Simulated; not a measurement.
# CrO2H, a composed functional: a self-consistent calculation at fixed positions

Program: an electronic-structure code (development build), plane waves with its own PAW datasets. The cell matches entry 9012135 of the Crystallography Open Database, at 0.965 times its volume per atom.

## Input

Lengths are in Å, energies in eV and positions fractional. Keys for the starting density, mixing and convergence are left out.

```yaml
crystal:
  lattice:
    - [1.47194124, 0.84982248, 4.40413317]
    - [-1.47194124, 0.84982248, 4.40413317]
    - [0.0, -1.69965485, 4.40413317]
  atoms:
    - { symbol: Cr, position: [0.0, 0.0, 0.0], spin: 3.0 }
    - { symbol: O, position: [0.6075, 0.6075, 0.6075] }
    - { symbol: O, position: [0.4246, 0.4246, 0.4246] }
    - { symbol: H, position: [0.4903, 0.4903, 0.4903] }
kpoints:
  mp_grid: { grid: [4, 4, 4], shift: [0, 0, 0] }
magnetization:
  spin_polarized: true
scf:
  occupations: { method: fermi_dirac }
hamiltonian:
  pseudopotentials: { kind: paw }
  xc:
    exchange: pbe
    correlation: pbe
    exx: { coeff: 0.498, omega: 0.295 }
basis:
  ecutwfc: 420
```

## Result

The hybrid ran on the mesh above. Its free energy and density were then corrected to a 7×7×7 mesh, by adding the change that a PBE run showed between the two meshes.

- Free energy: -4528.5854 eV per cell, -1132.1463 eV per atom (its zero depends on the PAW datasets)
- Valence electrons: 27
- k-points at the start of the run: 13
- Spin: collinear
- Total spin moment of the cell: about 3.0 μB

Electrons near each atom are the smooth valence density's integral over a sphere (radii in Å: Cr 1.40, O 0.95, H 0.66). The spheres may overlap, only waves up to 11 Å⁻¹ are summed, and the values aren't ionic charges. The spin moments are the program's own, from other spheres that don't overlap.

| Atom | Electrons | Spin moment, μB |
|---|---|---|
| Cr 1 | 14.31 | 2.40 |
| O 2 | 5.97 | 0.03 |
| O 3 | 6.09 | 0.00 |
| H 4 | 1.39 | 0.00 |

Long-wave Fourier components of the smooth valence density, as the integral over the cell of the density times exp(-iG·r), in electrons:

| h k l | d, Å | Re | Im |
|---|---|---|---|
| 1 1 1 | 4.404 | 12.0 | -0.64 |
| 0 1 0 | 2.503 | 1.03 | 0.68 |
| 1 0 0 | 2.503 | 1.03 | 0.68 |
| 0 0 1 | 2.503 | 1.03 | 0.68 |
| 0 1 1 | 2.378 | 11.3 | -0.60 |
| 1 0 1 | 2.378 | 11.3 | -0.60 |
| 1 1 0 | 2.378 | 11.3 | -0.60 |
| 2 2 2 | 2.202 | 2.10 | 3.97 |
| 1 2 1 | 2.018 | 3.19 | 1.77 |
| 2 1 1 | 2.018 | 3.19 | 1.77 |
| 1 1 2 | 2.018 | 3.19 | 1.77 |
| 2 2 1 | 1.835 | 10.3 | -2.67 |
| 1 2 2 | 1.835 | 10.3 | -2.67 |
| 2 1 2 | 1.835 | 10.3 | -2.67 |

This state isn't known to be the ground state. The atoms' spin moments are those before the correction to the finer mesh. A hybrid can settle in a wrong state on a partly filled d or f shell, so these values are doubtful.
